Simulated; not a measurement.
# W4Tl2, a composed functional: a self-consistent calculation at fixed positions

Program: an electronic-structure code (development build), plane waves with its own PAW datasets. The cell is disordered. It was generated, and needn't be a real material.

## Input

Lengths are in Å, energies in eV and positions fractional. Keys for the starting density, mixing and convergence are left out.

```yaml
crystal:
  lattice:
    - [4.905445, 0.096541, 0.265768]
    - [0.806448, 5.616978, -0.234145]
    - [-0.69357, 0.193962, 5.365172]
  atoms:
    - { symbol: W, position: [0.298183, 0.017417, 0.565803] }
    - { symbol: W, position: [0.317848, 0.571146, 0.229324] }
    - { symbol: W, position: [0.824547, 0.712128, 0.48127] }
    - { symbol: W, position: [0.627844, 0.370839, 0.811275] }
    - { symbol: Tl, position: [0.784908, 0.221481, 0.325102] }
    - { symbol: Tl, position: [0.954548, 0.919592, 0.948497] }
kpoints:
  mp_grid: { grid: [4, 3, 4], shift: [0.5, 0.0, 0.5] }
magnetization:
  spin_polarized: false
scf:
  occupations: { method: fermi_dirac, width: 0.0184 }
  lower_state_search: "off"
hamiltonian:
  pseudopotentials: { kind: paw }
  xc: { exchange: r2scan, correlation: pbe }
basis:
  ecutwfc: 500
```

## Result

- Free energy: -64481.0738 eV per cell, -10746.8456 eV per atom (its zero depends on the PAW datasets)
- Energy extrapolated to zero smearing: -64481.0702 eV per cell
- Valence electrons: 82
- k-points at the start of the run: 24
- Spin: not polarised

Electrons near each atom are the smooth valence density's integral over a sphere (radii in Å: W 1.40, Tl 1.40). The spheres may overlap, only waves up to 11 Å⁻¹ are summed, and the values aren't ionic charges.

| Atom | Electrons |
|---|---|
| W 1 | 11.97 |
| W 2 | 12.04 |
| W 3 | 12.10 |
| W 4 | 12.01 |
| Tl 5 | 11.58 |
| Tl 6 | 11.47 |

Long-wave Fourier components of the smooth valence density, as its integral over the cell times exp(-iG·r), in electrons:

| h k l | d, Å | Re | Im |
|---|---|---|---|
| 0 1 0 | 5.607 | 1.67 | 1.23 |
| 0 0 1 | 5.398 | -10.6 | -3.53 |
| 1 0 0 | 4.839 | 1.39 | 9.80 |
| 1 1 0 | 3.987 | 18.8 | 5.57 |
| 0 1 -1 | 3.913 | -6.01 | -9.58 |
| 0 1 1 | 3.865 | -0.39 | 5.09 |
| 1 0 -1 | 3.737 | 5.55 | 2.44 |
| 1 0 1 | 3.483 | -0.64 | -2.78 |
| 1 -1 0 | 3.407 | 4.60 | -12.2 |
| 1 1 -1 | 3.315 | 10.0 | 15.2 |
| 1 1 1 | 3.109 | 20.9 | 6.33 |
| 1 -1 -1 | 2.938 | -13.6 | 0.17 |
| 1 -1 1 | 2.828 | 22.4 | 12.3 |
| 0 2 0 | 2.803 | 1.73 | 0.05 |

This state isn't known to be the ground state.
